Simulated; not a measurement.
# Fe2O4Ag2, PBE: a self-consistent calculation at fixed positions

Program: an electronic-structure code (development build), plane waves with its own PAW datasets. The cell matches entry 2105341 of the Crystallography Open Database, at 1.035 times its volume per atom.

## Input

Lengths are in Å, energies in eV and positions fractional. Keys for the starting density, mixing and convergence are left out.

```yaml
crystal:
  lattice:
    - [1.53681, 2.661831, 0.0]
    - [-1.53681, 2.661831, 0.0]
    - [0.0, 0.0, 12.5362]
  atoms:
    - { symbol: Fe, position: [0.0, 0.0, 0.0] }
    - { symbol: Fe, position: [0.0, 0.0, 0.5] }
    - { symbol: O, position: [0.3333, 0.3334, 0.0833] }
    - { symbol: O, position: [0.6666, 0.6667, 0.5833] }
    - { symbol: O, position: [0.3333, 0.3334, 0.4167] }
    - { symbol: O, position: [0.6667, 0.6667, 0.9167] }
    - { symbol: Ag, position: [0.3333, 0.3334, 0.25] }
    - { symbol: Ag, position: [0.6666, 0.6667, 0.75] }
kpoints:
  mp_grid: { grid: [7, 7, 2], shift: [0.0, 0.0, 0.0] }
magnetization:
  spin_polarized: false
scf:
  occupations: { method: fermi_dirac }
  lower_state_search: "off"
hamiltonian:
  pseudopotentials: { kind: paw }
  xc: pbe
basis:
  ecutwfc: 420
```

## Result

- Free energy: -26407.1841 eV per cell, -3300.8980 eV per atom (its zero depends on the PAW datasets)
- Energy extrapolated to zero smearing: -26406.9857 eV per cell
- Valence electrons: 94
- k-points at the start of the run: 50
- Spin: not polarised

Electrons near each atom are the smooth valence density's integral over a sphere (radii in Å: Fe 1.40, O 0.95, Ag 1.40). The spheres may overlap, only waves up to 11 Å⁻¹ are summed, and the values aren't ionic charges.

| Atom | Electrons |
|---|---|
| Fe 1 | 15.83 |
| Fe 2 | 15.83 |
| O 3 | 5.59 |
| O 4 | 5.59 |
| O 5 | 5.59 |
| O 6 | 5.59 |
| Ag 7 | 18.08 |
| Ag 8 | 18.08 |

Long-wave Fourier components of the smooth valence density, as its integral over the cell times exp(-iG·r), in electrons:

| h k l | d, Å | Re | Im |
|---|---|---|---|
| 0 0 2 | 6.268 | 6.20 | 0.00 |
| 0 0 4 | 3.134 | 40.1 | 0.00 |
| 0 1 0 | 2.662 | 1.56 | 0.01 |
| 1 0 0 | 2.662 | 1.56 | 0.00 |
| 1 1 0 | 2.662 | 1.57 | 0.00 |
| 0 1 1 | 2.604 | -26.3 | 0.01 |
| 0 1 -1 | 2.604 | 26.3 | -0.01 |
| 1 0 1 | 2.604 | -26.3 | -0.01 |
| 1 0 -1 | 2.604 | 26.3 | 0.01 |
| 1 1 1 | 2.604 | 26.3 | 0.00 |
| 1 1 -1 | 2.604 | -26.3 | 0.00 |
| 0 1 2 | 2.450 | 26.8 | 0.00 |
| 0 1 -2 | 2.450 | 26.8 | 0.00 |
| 1 0 2 | 2.450 | 26.8 | 0.00 |

This state isn't known to be the ground state.
